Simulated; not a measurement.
# Na2V2F4O4, r2SCAN: a self-consistent calculation at fixed positions

Program: an electronic-structure code (development build), plane waves with its own PAW datasets. The cell is strained, with displaced atoms. It was generated, and needn't be a real material.

## Input

Lengths are in Å, energies in eV and positions fractional. Keys for the starting density, mixing and convergence are left out.

```yaml
crystal:
  lattice:
    - [6.51994941, -0.02210216, 0.0357924]
    - [-0.01239987, 3.65284805, 0.00293713]
    - [-2.51313424, 0.0141882, 6.87646012]
  atoms:
    - { symbol: Na, position: [0.62976563, 0.74693572, 0.20831921] }
    - { symbol: Na, position: [0.35638712, 0.25631117, 0.78787856] }
    - { symbol: V, position: [0.13411653, 0.23889679, 0.21580785] }
    - { symbol: V, position: [0.86610251, 0.74495884, 0.78749661] }
    - { symbol: F, position: [0.61897263, 0.75189925, 0.88265438] }
    - { symbol: F, position: [0.38393323, 0.23168364, 0.12134692] }
    - { symbol: F, position: [0.13566233, 0.73197607, 0.76866781] }
    - { symbol: F, position: [0.86737859, 0.23139282, 0.24233356] }
    - { symbol: O, position: [0.90995696, 0.2249815, 0.85602206] }
    - { symbol: O, position: [0.09286797, 0.72330398, 0.1397071] }
    - { symbol: O, position: [0.70711137, 0.75129818, 0.55184287] }
    - { symbol: O, position: [0.29160626, 0.26142047, 0.44345345] }
kpoints:
  mp_grid: { grid: [3, 5, 3], shift: [0.5, 0.5, 0.0] }
magnetization:
  spin_polarized: false
scf:
  occupations: { method: fermi_dirac }
  lower_state_search: "off"
hamiltonian:
  pseudopotentials: { kind: paw }
  xc: r2scan
basis:
  ecutwfc: 500
```

## Result

- Free energy: -14335.8104 eV per cell, -1194.6509 eV per atom (its zero depends on the PAW datasets)
- Energy extrapolated to zero smearing: -14335.8104 eV per cell
- Valence electrons: 96
- k-points at the start of the run: 23
- Spin: not polarised

Electrons near each atom are the smooth valence density's integral over a sphere (radii in Å: Na 1.40, V 1.40, F 0.96, O 0.95). The spheres may overlap, only waves up to 11 Å⁻¹ are summed, and the values aren't ionic charges.

| Atom | Electrons |
|---|---|
| Na 1 | 8.30 |
| Na 2 | 8.30 |
| V 3 | 13.85 |
| V 4 | 13.75 |
| F 5 | 6.73 |
| F 6 | 6.74 |
| F 7 | 6.77 |
| F 8 | 6.76 |
| O 9 | 5.71 |
| O 10 | 5.70 |
| O 11 | 5.60 |
| O 12 | 5.65 |

Long-wave Fourier components of the smooth valence density, as its integral over the cell times exp(-iG·r), in electrons:

| h k l | d, Å | Re | Im |
|---|---|---|---|
| 0 0 1 | 6.890 | 16.6 | -0.24 |
| 1 0 0 | 6.136 | 9.81 | -0.54 |
| 1 0 -1 | 5.623 | 11.6 | -0.83 |
| 1 0 1 | 3.965 | -4.90 | 0.39 |
| 0 1 0 | 3.653 | 0.35 | 0.07 |
| 1 0 -2 | 3.562 | -8.36 | -0.39 |
| 0 0 2 | 3.445 | -33.3 | 0.96 |
| 2 0 -1 | 3.239 | 25.3 | 0.64 |
| 0 1 1 | 3.229 | -17.4 | -0.45 |
| 0 1 -1 | 3.225 | 18.8 | 2.22 |
| 1 -1 0 | 3.147 | 25.7 | 1.83 |
| 1 1 0 | 3.131 | -25.7 | 0.72 |
| 1 -1 -1 | 3.073 | -15.1 | -0.48 |
| 2 0 0 | 3.068 | -8.19 | -0.30 |

This state isn't known to be the ground state.
